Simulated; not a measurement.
# Sb2FeDy5, LDA: a self-consistent calculation at fixed positions

Program: an electronic-structure code (development build), plane waves with its own PAW datasets. The cell is a crystal's, with a point defect. It was generated, and needn't be a real material.

## Input

Lengths are in Å, energies in eV and positions fractional. Keys for the starting density, mixing and convergence are left out.

```yaml
crystal:
  lattice:
    - [4.37232, 7.145908, 0.025016]
    - [-4.319049, 7.115152, 0.042255]
    - [-0.008793, 0.019811, 4.199205]
  atoms:
    - { symbol: Sb, position: [0.314548, 0.332958, 0.948153] }
    - { symbol: Sb, position: [0.650379, 0.668205, 0.004335] }
    - { symbol: Fe, position: [0.970949, 0.998492, 0.535463] }
    - { symbol: Dy, position: [0.610117, 0.391829, 0.499332] }
    - { symbol: Dy, position: [0.398053, 0.011862, 0.498987] }
    - { symbol: Dy, position: [0.00315, 0.588852, 0.536303] }
    - { symbol: Dy, position: [0.213089, 0.769133, 0.023482] }
    - { symbol: Dy, position: [0.005984, 0.232231, 0.0106] }
kpoints:
  mp_grid: { grid: [3, 3, 4], shift: [0.0, 0.0, 0.0] }
magnetization:
  spin_polarized: false
scf:
  occupations: { method: fermi_dirac }
  lower_state_search: "off"
hamiltonian:
  pseudopotentials: { kind: paw }
  xc: lda
basis:
  ecutwfc: 420
```

## Result

- Free energy: -69030.0956 eV per cell, -8628.7619 eV per atom (its zero depends on the PAW datasets)
- Energy extrapolated to zero smearing: -69028.1043 eV per cell
- Valence electrons: 146
- k-points at the start of the run: 19
- Spin: not polarised

Electrons near each atom are the smooth valence density's integral over a sphere (radii in Å: Sb 1.40, Fe 1.40, Dy 1.40). The spheres may overlap, only waves up to 11 Å⁻¹ are summed, and the values aren't ionic charges.

| Atom | Electrons |
|---|---|
| Sb 1 | 13.26 |
| Sb 2 | 13.17 |
| Fe 3 | 15.30 |
| Dy 4 | 17.83 |
| Dy 5 | 17.84 |
| Dy 6 | 17.86 |
| Dy 7 | 17.90 |
| Dy 8 | 17.93 |

Long-wave Fourier components of the smooth valence density, as its integral over the cell times exp(-iG·r), in electrons:

| h k l | d, Å | Re | Im |
|---|---|---|---|
| 1 0 0 | 7.446 | 13.6 | -16.8 |
| 0 1 0 | 7.397 | -5.54 | -2.97 |
| 1 1 0 | 7.130 | 8.03 | -14.7 |
| 1 -1 0 | 4.346 | 1.89 | -18.5 |
| 0 0 1 | 4.199 | -6.17 | 6.34 |
| 2 1 0 | 4.183 | 21.3 | 12.8 |
| 1 2 0 | 4.158 | 1.48 | -13.1 |
| 2 0 0 | 3.723 | 24.1 | -6.42 |
| 0 2 0 | 3.699 | -2.30 | -0.42 |
| 0 1 1 | 3.665 | -7.74 | 1.03 |
| 1 0 1 | 3.660 | 4.71 | -13.8 |
| 1 0 -1 | 3.655 | 3.15 | -20.9 |
| 0 1 -1 | 3.639 | -12.7 | 4.81 |
| 1 1 1 | 3.633 | -3.80 | -20.1 |

This state isn't known to be the ground state.
